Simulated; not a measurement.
# Be2K2F8PbSe, r2SCAN: a self-consistent calculation at fixed positions

Program: an electronic-structure code (development build), plane waves with its own PAW datasets. The cell is a crystal's, with a point defect. It was generated, and needn't be a real material.

## Input

Lengths are in Å, energies in eV and positions fractional. Keys for the starting density, mixing and convergence are left out.

```yaml
crystal:
  lattice:
    - [5.424431, -0.026791, -0.02243]
    - [-2.735417, 4.768435, 0.039844]
    - [-2.748046, 1.639816, 7.049743]
  atoms:
    - { symbol: Be, position: [0.442223, 0.607331, 0.231328] }
    - { symbol: Be, position: [0.601282, 0.401958, 0.792367] }
    - { symbol: K, position: [0.177596, 0.790627, 0.601118] }
    - { symbol: K, position: [0.802132, 0.197604, 0.367726] }
    - { symbol: F, position: [0.294856, 0.665531, 0.993846] }
    - { symbol: F, position: [0.691865, 0.35971, 0.010631] }
    - { symbol: Pb, position: [0.043587, 0.041771, 0.990959] }
    - { symbol: F, position: [0.291322, 0.728115, 0.271275] }
    - { symbol: F, position: [0.317286, 0.28942, 0.307763] }
    - { symbol: F, position: [0.758268, 0.715802, 0.312015] }
    - { symbol: F, position: [0.709242, 0.296654, 0.709791] }
    - { symbol: F, position: [0.27512, 0.272233, 0.688976] }
    - { symbol: F, position: [0.712851, 0.733465, 0.687412] }
    - { symbol: Se, position: [0.456277, 0.420012, 0.060078] }
kpoints:
  mp_grid: { grid: [4, 4, 3], shift: [0.0, 0.0, 0.0] }
magnetization:
  spin_polarized: false
scf:
  occupations: { method: tetrahedron }
  lower_state_search: "off"
hamiltonian:
  pseudopotentials: { kind: paw }
  xc: r2scan
basis:
  ecutwfc: 500
```

## Result

- Free energy: -27153.9631 eV per cell, -1939.5688 eV per atom (its zero depends on the PAW datasets)
- Valence electrons: 108
- k-points at the start of the run: 26
- Spin: not polarised

Electrons near each atom are the smooth valence density's integral over a sphere (radii in Å: Be 1.31, K 1.40, F 0.96, Pb 1.40, Se 1.40). The spheres may overlap, only waves up to 11 Å⁻¹ are summed, and the values aren't ionic charges.

| Atom | Electrons |
|---|---|
| Be 1 | 7.19 |
| Be 2 | 6.71 |
| K 3 | 7.85 |
| K 4 | 7.89 |
| F 5 | 6.86 |
| F 6 | 6.98 |
| Pb 7 | 12.17 |
| F 8 | 6.84 |
| F 9 | 6.87 |
| F 10 | 6.84 |
| F 11 | 6.85 |
| F 12 | 6.79 |
| F 13 | 6.78 |
| Se 14 | 17.16 |

Long-wave Fourier components of the smooth valence density, as its integral over the cell times exp(-iG·r), in electrons:

| h k l | d, Å | Re | Im |
|---|---|---|---|
| 0 0 1 | 7.028 | 15.3 | -6.19 |
| 1 -1 -1 | 4.629 | 7.44 | 0.78 |
| 0 1 0 | 4.626 | -14.0 | -7.78 |
| 1 0 0 | 4.579 | -11.7 | -5.40 |
| 0 1 1 | 4.354 | -6.74 | -3.63 |
| 1 -1 0 | 4.296 | 19.8 | -7.15 |
| 1 0 -1 | 4.288 | -2.91 | -12.0 |
| 1 -1 -2 | 3.544 | 11.3 | 4.33 |
| 0 0 2 | 3.514 | 0.54 | -8.60 |
| 0 1 -1 | 3.510 | -10.9 | -11.6 |
| 1 0 1 | 3.503 | -12.1 | -0.99 |
| 0 1 2 | 3.174 | 1.65 | 4.03 |
| 1 0 -2 | 3.138 | 10.2 | -14.3 |
| 1 -1 1 | 3.128 | 17.1 | -3.75 |

This state isn't known to be the ground state.
